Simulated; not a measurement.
# F, a composed functional: a self-consistent calculation at fixed positions

Program: an electronic-structure code (development build), plane waves with its own PAW datasets. The system is an isolated atom, molecule or cluster in a periodic box.

## Input

Lengths are in Å, energies in eV and positions fractional. Keys for the starting density, mixing and convergence are left out.

```yaml
crystal:
  lattice:
    - [11.861999, 0.0, 0.0]
    - [0.0, 9.242994, 0.0]
    - [0.0, 0.0, 11.653028]
  atoms:
    - { symbol: F, position: [0.837156, 0.051277, 0.573882] }
kpoints:
  mp_grid: { grid: [1, 1, 1], shift: [0.0, 0.0, 0.0] }
magnetization:
  spin_polarized: false
scf:
  occupations: { method: methfessel_paxton, width: 0.2784 }
  lower_state_search: "off"
hamiltonian:
  pseudopotentials: { kind: paw }
  xc: { exchange: { rpbe: 0.56, b88: 0.44 }, correlation: pbe }
basis:
  ecutwfc: 420
```

## Result

- Free energy: -805.8792 eV per cell, -805.8792 eV per atom (its zero depends on the PAW datasets)
- Energy extrapolated to zero smearing: -805.8491 eV per cell
- Valence electrons: 7
- k-points at the start of the run: 1
- Spin: not polarised

Electrons near each atom are the smooth valence density's integral over a sphere (radii in Å: F 0.96). The spheres may overlap, only waves up to 11 Å⁻¹ are summed, and the values aren't ionic charges.

| Atom | Electrons |
|---|---|
| F 1 | 6.24 |

Long-wave Fourier components of the smooth valence density, as its integral over the cell times exp(-iG·r), in electrons:

| h k l | d, Å | Re | Im |
|---|---|---|---|
| 1 0 0 | 11.862 | 3.57 | 5.86 |
| 0 0 1 | 11.653 | -6.13 | 3.07 |
| 0 1 0 | 9.243 | 6.43 | -2.15 |
| 1 0 1 | 8.313 | -5.70 | -3.57 |
| 1 0 -1 | 8.313 | -0.56 | -6.70 |
| 1 1 0 | 7.291 | 5.08 | 4.29 |
| 1 -1 0 | 7.291 | 1.49 | 6.48 |
| 0 1 1 | 7.242 | -4.69 | 4.70 |
| 0 1 -1 | 7.242 | -6.58 | -0.94 |
| 1 1 1 | 6.181 | -6.33 | -1.53 |
| 1 1 -1 | 6.181 | -2.57 | -5.99 |
| 1 -1 1 | 6.181 | -4.15 | -5.03 |
| 1 -1 -1 | 6.181 | 1.54 | -6.33 |
| 2 0 0 | 5.931 | -2.96 | 5.76 |

This state isn't known to be the ground state.
